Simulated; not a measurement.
# Mn2Ge2P6, HSE06: a self-consistent calculation at fixed positions

Program: an electronic-structure code (development build), plane waves with its own PAW datasets. The cell is a known structure type with other elements put in, at an estimated volume. It was generated, and needn't be a real material.

## Input

Lengths are in Å, energies in eV and positions fractional. Keys for the starting density, mixing and convergence are left out.

```yaml
crystal:
  lattice:
    - [5.811755, 0.0, 0.0]
    - [-2.905878, 5.033134, 0.0]
    - [-2.905878, 1.677711, 5.533464]
  atoms:
    - { symbol: Mn, position: [0.36388, 0.63612, 0.09164] }
    - { symbol: Mn, position: [0.63612, 0.36388, 0.90836] }
    - { symbol: Ge, position: [0.15687, 0.84313, 0.47061] }
    - { symbol: Ge, position: [0.84313, 0.15687, 0.52939] }
    - { symbol: P, position: [0.5599, 0.796, 0.7221] }
    - { symbol: P, position: [0.204, 0.0418, 0.7221] }
    - { symbol: P, position: [0.9582, 0.4401, 0.7221] }
    - { symbol: P, position: [0.4401, 0.204, 0.2779] }
    - { symbol: P, position: [0.796, 0.9582, 0.2779] }
    - { symbol: P, position: [0.0418, 0.5599, 0.2779] }
kpoints:
  mp_grid: { grid: [2, 2, 2], shift: [0, 0, 0] }
magnetization:
  spin_polarized: false
scf:
  occupations: { method: fermi_dirac }
hamiltonian:
  pseudopotentials: { kind: paw }
  xc: hse06
basis:
  ecutwfc: 420
```

## Result

The hybrid ran on the mesh above. Its free energy and density were then corrected to a 4×4×3 mesh, by adding the change that a PBE run showed between the two meshes.

- Free energy: -20911.1211 eV per cell, -2091.1121 eV per atom (its zero depends on the PAW datasets)
- Valence electrons: 88
- k-points at the start of the run: 4
- Spin: not polarised

Electrons near each atom are the smooth valence density's integral over a sphere (radii in Å: Mn 1.40, Ge 1.40, P 1.39). The spheres may overlap, only waves up to 11 Å⁻¹ are summed, and the values aren't ionic charges.

| Atom | Electrons |
|---|---|
| Mn 1 | 14.37 |
| Mn 2 | 14.37 |
| Ge 3 | 14.28 |
| Ge 4 | 14.28 |
| P 5 | 4.75 |
| P 6 | 4.75 |
| P 7 | 4.75 |
| P 8 | 4.75 |
| P 9 | 4.75 |
| P 10 | 4.75 |

Long-wave Fourier components of the smooth valence density, as its integral over the cell times exp(-iG·r), in electrons:

| h k l | d, Å | Re | Im |
|---|---|---|---|
| 0 0 1 | 5.534 | -5.67 | 0.00 |
| 0 1 0 | 4.817 | -1.72 | 0.00 |
| 1 0 0 | 4.817 | -1.72 | 0.00 |
| 1 -1 -1 | 4.817 | -1.71 | 0.00 |
| 0 1 1 | 4.304 | -14.6 | 0.00 |
| 1 0 -1 | 4.304 | -14.6 | 0.00 |
| 1 -1 0 | 4.304 | -14.6 | 0.00 |
| 1 0 1 | 3.202 | -33.6 | 0.00 |
| 1 -1 -2 | 3.202 | -33.6 | 0.00 |
| 0 1 -1 | 3.202 | -33.6 | 0.00 |
| 2 -1 -1 | 2.906 | 34.7 | 0.00 |
| 1 1 0 | 2.906 | 34.8 | 0.00 |
| 1 -2 -1 | 2.906 | 34.7 | 0.00 |
| 0 1 2 | 2.771 | 11.8 | 0.00 |

This state isn't known to be the ground state.
